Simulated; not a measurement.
# F11Bi2Ag, r2SCAN: a self-consistent calculation at fixed positions

Program: an electronic-structure code (development build), plane waves with its own PAW datasets. The cell is a crystal's, with a point defect. It was generated, and needn't be a real material.

## Input

Lengths are in Å, energies in eV and positions fractional. Keys for the starting density, mixing and convergence are left out.

```yaml
crystal:
  lattice:
    - [5.18861, -0.024749, 0.056569]
    - [2.313492, 5.025658, 0.084127]
    - [0.248613, 2.381304, 8.725134]
  atoms:
    - { symbol: F, position: [0.364473, 0.227747, 0.205384] }
    - { symbol: F, position: [0.676434, 0.791384, 0.786136] }
    - { symbol: F, position: [0.135202, 0.714418, 0.280224] }
    - { symbol: F, position: [0.870194, 0.221692, 0.699979] }
    - { symbol: F, position: [0.325845, 0.168974, 0.903248] }
    - { symbol: F, position: [0.727707, 0.264723, 0.342484] }
    - { symbol: F, position: [0.251913, 0.748706, 0.620908] }
    - { symbol: Bi, position: [0.711186, 0.030183, 0.223073] }
    - { symbol: Bi, position: [0.244229, 0.016582, 0.777124] }
    - { symbol: F, position: [0.667853, 0.810795, 0.422335] }
    - { symbol: F, position: [0.357587, 0.207921, 0.599855] }
    - { symbol: F, position: [0.817394, 0.222394, 0.027312] }
    - { symbol: F, position: [0.199811, 0.793689, 0.940223] }
    - { symbol: Ag, position: [0.550003, 0.404596, 0.520621] }
kpoints:
  mp_grid: { grid: [4, 4, 2], shift: [0.5, 0.5, 0.5] }
magnetization:
  spin_polarized: false
scf:
  occupations: { method: fermi_dirac, width: 0.0515 }
  lower_state_search: "off"
hamiltonian:
  pseudopotentials: { kind: paw }
  xc: r2scan
total_charge: -2
basis:
  ecutwfc: 500
```

## Result

- Free energy: -41310.3053 eV per cell, -2950.7361 eV per atom (its zero depends on the PAW datasets)
- Energy extrapolated to zero smearing: -41310.2939 eV per cell
- Valence electrons: 128
- k-points at the start of the run: 16
- Spin: not polarised

Electrons near each atom are the smooth valence density's integral over a sphere (radii in Å: F 0.96, Bi 1.40, Ag 1.40). The spheres may overlap, only waves up to 11 Å⁻¹ are summed, and the values aren't ionic charges.

| Atom | Electrons |
|---|---|
| F 1 | 7.07 |
| F 2 | 6.75 |
| F 3 | 6.74 |
| F 4 | 6.89 |
| F 5 | 6.95 |
| F 6 | 6.88 |
| F 7 | 6.71 |
| Bi 8 | 14.37 |
| Bi 9 | 14.73 |
| F 10 | 6.82 |
| F 11 | 7.00 |
| F 12 | 6.79 |
| F 13 | 6.94 |
| Ag 14 | 18.73 |

Long-wave Fourier components of the smooth valence density, as its integral over the cell times exp(-iG·r), in electrons:

| h k l | d, Å | Re | Im |
|---|---|---|---|
| 0 0 1 | 8.693 | -14.7 | 7.03 |
| 0 1 0 | 4.843 | 20.4 | -18.0 |
| 0 1 1 | 4.833 | 16.2 | 6.13 |
| 1 0 0 | 4.707 | -22.0 | 0.11 |
| 1 1 0 | 4.430 | 17.8 | 8.88 |
| 0 0 2 | 4.347 | -10.7 | 0.85 |
| 1 0 -1 | 4.292 | -2.97 | -9.84 |
| 1 1 1 | 4.256 | 19.6 | -7.81 |
| 1 0 1 | 4.002 | 38.9 | -8.65 |
| 0 1 -1 | 3.809 | 20.6 | -2.28 |
| 0 1 2 | 3.795 | -39.3 | -0.04 |
| 1 1 -1 | 3.696 | -38.8 | -4.56 |
| 1 1 2 | 3.412 | 24.2 | -9.58 |
| 1 0 -2 | 3.335 | -8.85 | -0.32 |

This state isn't known to be the ground state.
